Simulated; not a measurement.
# Ni2Si2, a composed functional: a self-consistent calculation at fixed positions

Program: an electronic-structure code (development build), plane waves with its own PAW datasets. The cell matches entry 2300377 of the Crystallography Open Database, at 0.973 times its volume per atom.

## Input

Lengths are in Å, energies in eV and positions fractional. Keys for the starting density, mixing and convergence are left out.

```yaml
crystal:
  lattice:
    - [3.243599, 0.0, 0.0]
    - [0.0, 2.998974, 0.0]
    - [0.0, 0.0, 4.654849]
  atoms:
    - { symbol: Ni, position: [0.25, 0.25, 0.34422], spin: 2.0 }
    - { symbol: Ni, position: [0.75, 0.75, 0.65578], spin: 2.0 }
    - { symbol: Si, position: [0.25, 0.25, 0.8423] }
    - { symbol: Si, position: [0.75, 0.75, 0.1577] }
kpoints:
  mp_grid: { grid: [6, 6, 4], shift: [0, 0, 0] }
magnetization:
  spin_polarized: true
scf:
  occupations: { method: fermi_dirac }
hamiltonian:
  pseudopotentials: { kind: paw }
  xc: { exchange: pbesol, correlation: pbesol, exx: { coeff: 0.424 } }
basis:
  ecutwfc: 420
```

## Result

- Free energy: -12898.8429 eV per cell, -3224.7107 eV per atom (its zero depends on the PAW datasets)
- Energy extrapolated to zero smearing: -12898.8422 eV per cell
- Valence electrons: 44
- k-points at the start of the run: 48
- Spin: collinear, with every site's spin moment under 0.01 μB

Electrons near each atom are the smooth valence density's integral over a sphere (radii in Å: Ni 1.38, Si 1.40). The spheres may overlap, only waves up to 11 Å⁻¹ are summed, and the values aren't ionic charges.

| Atom | Electrons |
|---|---|
| Ni 1 | 18.37 |
| Ni 2 | 18.37 |
| Si 3 | 3.81 |
| Si 4 | 3.81 |

Long-wave Fourier components of the smooth valence density, as its integral over the cell times exp(-iG·r), in electrons:

| h k l | d, Å | Re | Im |
|---|---|---|---|
| 0 0 1 | 4.655 | -15.2 | 0.00 |
| 1 0 1 | 2.661 | -20.3 | 0.00 |
| 1 0 -1 | 2.661 | 20.3 | 0.00 |
| 0 1 1 | 2.521 | -19.9 | 0.00 |
| 0 1 -1 | 2.521 | 19.9 | 0.00 |
| 0 0 2 | 2.327 | -9.28 | 0.00 |
| 1 1 0 | 2.202 | -23.1 | 0.00 |
| 1 -1 0 | 2.202 | 23.1 | 0.00 |
| 1 1 1 | 1.990 | 11.6 | 0.00 |
| 1 1 -1 | 1.990 | 11.6 | 0.00 |
| 1 -1 1 | 1.990 | -11.6 | 0.00 |
| 1 -1 -1 | 1.990 | -11.6 | 0.00 |
| 1 0 2 | 1.891 | 18.3 | 0.00 |
| 1 0 -2 | 1.891 | -18.3 | 0.00 |

This state isn't known to be the ground state.
